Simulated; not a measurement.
# Ba2YCu3O7, r2SCAN: a self-consistent calculation at fixed positions

Program: an electronic-structure code (development build), plane waves with its own PAW datasets. The cell matches entry 1001457 of the Crystallography Open Database, at 1.043 times its volume per atom.

## Input

Lengths are in Å, energies in eV and positions fractional. Keys for the starting density, mixing and convergence are left out.

```yaml
crystal:
  lattice:
    - [3.8746293, 0.0, 0.0]
    - [0.0, 3.94004143, 0.0]
    - [0.0, 0.0, 11.84081277]
  atoms:
    - { symbol: Ba, position: [0.5, 0.5, 0.1841], spin: 0.0 }
    - { symbol: Ba, position: [0.5, 0.5, 0.8159], spin: 0.0 }
    - { symbol: "Y", position: [0.5, 0.5, 0.5], spin: 0.0 }
    - { symbol: Cu, position: [0.0, 0.0, 0.0], spin: 1.0 }
    - { symbol: Cu, position: [0.0, 0.0, 0.3549], spin: -1.0 }
    - { symbol: Cu, position: [0.0, 0.0, 0.6451], spin: 1.0 }
    - { symbol: O, position: [0.0, 0.0, 0.1581], spin: 0.0 }
    - { symbol: O, position: [0.0, 0.0, 0.8419], spin: 0.0 }
    - { symbol: O, position: [0.5, 0.0, 0.3779], spin: 0.0 }
    - { symbol: O, position: [0.5, 0.0, 0.6221], spin: 0.0 }
    - { symbol: O, position: [0.0, 0.5, 0.3777], spin: 0.0 }
    - { symbol: O, position: [0.0, 0.5, 0.6223], spin: 0.0 }
    - { symbol: O, position: [0.0, 0.5, 0.0], spin: 0.0 }
kpoints:
  mp_grid: { grid: [5, 5, 2], shift: [0.0, 0.5, 0.5] }
magnetization:
  spin_polarized: true
scf:
  occupations: { method: gaussian, width: 0.01 }
hamiltonian:
  pseudopotentials: { kind: paw }
  xc: r2scan
basis:
  ecutwfc: 500
```

## Result

- Free energy: -39670.7351 eV per cell, -3051.5950 eV per atom (its zero depends on the PAW datasets)
- Energy extrapolated to zero smearing: -39670.7351 eV per cell
- Valence electrons: 130
- k-points at the start of the run: 9
- Spin: collinear
- Total spin moment of the cell: about 0.2 μB

Electrons near each atom are the smooth valence density's integral over a sphere (radii in Å: Ba 1.40, Y 1.40, Cu 1.40, O 0.95). The spheres may overlap, only waves up to 11 Å⁻¹ are summed, and the values aren't ionic charges. The spin moments are the program's own, from other spheres that don't overlap.

| Atom | Electrons | Spin moment, μB |
|---|---|---|
| Ba 1 | 7.38 | 0.00 |
| Ba 2 | 7.38 | 0.00 |
| Y 3 | 8.83 | 0.00 |
| Cu 4 | 19.17 | 0.15 |
| Cu 5 | 18.95 | 0.01 |
| Cu 6 | 18.95 | 0.01 |
| O 7 | 5.64 | 0.01 |
| O 8 | 5.64 | 0.01 |
| O 9 | 5.70 | -0.01 |
| O 10 | 5.70 | -0.01 |
| O 11 | 5.70 | 0.01 |
| O 12 | 5.70 | 0.01 |
| O 13 | 5.61 | 0.02 |

Long-wave Fourier components of the smooth valence density, as its integral over the cell times exp(-iG·r), in electrons:

| h k l | d, Å | Re | Im |
|---|---|---|---|
| 0 0 1 | 11.841 | -11.7 | 0.00 |
| 0 0 2 | 5.920 | 9.31 | 0.00 |
| 0 0 3 | 3.947 | 37.3 | 0.00 |
| 0 1 0 | 3.940 | 35.8 | 0.00 |
| 1 0 0 | 3.875 | 46.4 | 0.00 |
| 0 1 1 | 3.739 | -0.50 | 0.00 |
| 0 1 -1 | 3.739 | -0.50 | 0.00 |
| 1 0 1 | 3.683 | 9.73 | 0.00 |
| 1 0 -1 | 3.683 | 9.73 | 0.00 |
| 0 1 2 | 3.280 | -1.56 | 0.00 |
| 0 1 -2 | 3.280 | -1.56 | 0.00 |
| 1 0 2 | 3.242 | 7.93 | 0.00 |
| 1 0 -2 | 3.242 | 7.93 | 0.00 |
| 0 0 4 | 2.960 | -25.8 | 0.00 |

This state isn't known to be the ground state.
